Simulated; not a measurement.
# Yb2Bi4Mg4, PBE: a self-consistent calculation at fixed positions

Program: an electronic-structure code (development build), plane waves with its own PAW datasets. The cell is disordered. It was generated, and needn't be a real material.

## Input

Lengths are in Å, energies in eV and positions fractional. Keys for the starting density, mixing and convergence are left out.

```yaml
crystal:
  lattice:
    - [7.254551, -1.006297, -1.229715]
    - [-0.091166, 5.476222, -0.129831]
    - [1.697343, 0.614175, 7.716744]
  atoms:
    - { symbol: Yb, position: [0.395655, 0.296708, 0.5694] }
    - { symbol: Yb, position: [0.18888, 0.155798, 0.172026] }
    - { symbol: Bi, position: [0.626301, 0.833749, 0.691228] }
    - { symbol: Bi, position: [0.955195, 0.286652, 0.795542] }
    - { symbol: Bi, position: [0.094104, 0.768159, 0.56841] }
    - { symbol: Bi, position: [0.804236, 0.82962, 0.042567] }
    - { symbol: Mg, position: [0.254063, 0.681194, 0.928936] }
    - { symbol: Mg, position: [0.793653, 0.234936, 0.362595] }
    - { symbol: Mg, position: [0.576185, 0.345412, 0.947035] }
    - { symbol: Mg, position: [0.491495, 0.807104, 0.31313] }
kpoints:
  mp_grid: { grid: [3, 4, 3], shift: [0.0, 0.0, 0.0] }
magnetization:
  spin_polarized: false
scf:
  occupations: { method: fermi_dirac }
  lower_state_search: "off"
hamiltonian:
  pseudopotentials: { kind: paw }
  xc: pbe
basis:
  ecutwfc: 420
```

## Result

- Free energy: -84871.4894 eV per cell, -8487.1489 eV per atom (its zero depends on the PAW datasets)
- Energy extrapolated to zero smearing: -84871.3295 eV per cell
- Valence electrons: 148
- k-points at the start of the run: 19
- Spin: not polarised

Electrons near each atom are the smooth valence density's integral over a sphere (radii in Å: Yb 1.40, Bi 1.40, Mg 1.40). The spheres may overlap, only waves up to 11 Å⁻¹ are summed, and the values aren't ionic charges.

| Atom | Electrons |
|---|---|
| Yb 1 | 21.97 |
| Yb 2 | 21.96 |
| Bi 3 | 12.85 |
| Bi 4 | 12.83 |
| Bi 5 | 12.80 |
| Bi 6 | 12.85 |
| Mg 7 | 8.79 |
| Mg 8 | 8.73 |
| Mg 9 | 8.81 |
| Mg 10 | 8.80 |

Long-wave Fourier components of the smooth valence density, as its integral over the cell times exp(-iG·r), in electrons:

| h k l | d, Å | Re | Im |
|---|---|---|---|
| 0 0 1 | 7.907 | -2.51 | 8.68 |
| 1 0 0 | 7.337 | -5.51 | -12.4 |
| 1 0 1 | 5.505 | 5.37 | 4.13 |
| 0 1 0 | 5.410 | 11.4 | -15.7 |
| 1 0 -1 | 5.260 | 22.5 | 11.8 |
| 1 -1 0 | 4.704 | 21.6 | 2.67 |
| 0 1 1 | 4.588 | -4.74 | -11.7 |
| 0 1 -1 | 4.351 | 9.39 | 21.3 |
| 1 -1 -1 | 4.079 | 9.51 | 19.1 |
| 1 1 0 | 4.072 | -7.26 | 2.70 |
| 1 -1 1 | 4.007 | 4.56 | -2.88 |
| 0 0 2 | 3.953 | 5.36 | -19.7 |
| 1 1 1 | 3.725 | -19.1 | -10.3 |
| 2 0 0 | 3.669 | -6.34 | -3.36 |

This state isn't known to be the ground state.
